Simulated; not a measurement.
# Pt4Zr4Ge4, a composed functional: a self-consistent calculation at fixed positions

Program: an electronic-structure code (development build), plane waves with its own PAW datasets. The cell is strained, with displaced atoms. It was generated, and needn't be a real material.

## Input

Lengths are in Å, energies in eV and positions fractional. Keys for the starting density, mixing and convergence are left out.

```yaml
crystal:
  lattice:
    - [6.407208, 0.007941, -0.000285]
    - [0.004741, 3.880212, 0.029578]
    - [-0.000328, 0.05703, 7.521134]
  atoms:
    - { symbol: Pt, position: [0.139308, 0.265295, 0.063525] }
    - { symbol: Pt, position: [0.364638, 0.747918, 0.567805] }
    - { symbol: Pt, position: [0.653992, 0.266944, 0.436337] }
    - { symbol: Pt, position: [0.850736, 0.742912, 0.93294] }
    - { symbol: Zr, position: [0.02148, 0.237316, 0.687081] }
    - { symbol: Zr, position: [0.48613, 0.742042, 0.182707] }
    - { symbol: Zr, position: [0.522384, 0.265631, 0.81784] }
    - { symbol: Zr, position: [0.986566, 0.758635, 0.329177] }
    - { symbol: Ge, position: [0.24459, 0.245446, 0.355511] }
    - { symbol: Ge, position: [0.250961, 0.748695, 0.881337] }
    - { symbol: Ge, position: [0.767113, 0.220271, 0.11491] }
    - { symbol: Ge, position: [0.734112, 0.755737, 0.629993] }
kpoints:
  mp_grid: { grid: [3, 5, 3], shift: [0.5, 0.0, 0.0] }
magnetization:
  spin_polarized: false
scf:
  occupations: { method: fermi_dirac, width: 0.0904 }
  lower_state_search: "off"
hamiltonian:
  pseudopotentials: { kind: paw }
  xc:
    exchange: { pbe: { weight: 1.0, kappa: 0.483, mu: 0.156 } }
    correlation: pbesol
basis:
  ecutwfc: 420
```

## Result

- Free energy: -83372.6263 eV per cell, -6947.7189 eV per atom (its zero depends on the PAW datasets)
- Energy extrapolated to zero smearing: -83372.5951 eV per cell
- Valence electrons: 176
- k-points at the start of the run: 23
- Spin: not polarised

Electrons near each atom are the smooth valence density's integral over a sphere (radii in Å: Pt 1.40, Zr 1.40, Ge 1.40). The spheres may overlap, only waves up to 11 Å⁻¹ are summed, and the values aren't ionic charges.

| Atom | Electrons |
|---|---|
| Pt 1 | 17.47 |
| Pt 2 | 17.32 |
| Pt 3 | 17.33 |
| Pt 4 | 17.44 |
| Zr 5 | 10.19 |
| Zr 6 | 10.24 |
| Zr 7 | 10.29 |
| Zr 8 | 10.29 |
| Ge 9 | 13.77 |
| Ge 10 | 13.72 |
| Ge 11 | 13.78 |
| Ge 12 | 13.86 |

Long-wave Fourier components of the smooth valence density, as the integral over the cell of the density times exp(-iG·r), in electrons:

| h k l | d, Å | Re | Im |
|---|---|---|---|
| 0 0 1 | 7.521 | 2.02 | 0.64 |
| 1 0 0 | 6.407 | 0.53 | 1.67 |
| 1 0 -1 | 4.877 | 21.7 | 1.54 |
| 1 0 1 | 4.877 | 17.4 | -3.56 |
| 0 1 0 | 3.880 | -0.86 | 0.36 |
| 0 0 2 | 3.760 | 14.9 | 0.69 |
| 0 1 1 | 3.470 | -24.4 | -2.15 |
| 0 1 -1 | 3.427 | 24.2 | -0.64 |
| 1 1 0 | 3.322 | 1.75 | -2.71 |
| 1 -1 0 | 3.315 | 1.94 | 5.67 |
| 1 0 -2 | 3.243 | -10.3 | 1.41 |
| 1 0 2 | 3.243 | 11.7 | 5.23 |
| 2 0 0 | 3.204 | -26.0 | -1.40 |
| 1 1 1 | 3.054 | -4.38 | 3.01 |

This state isn't known to be the ground state.
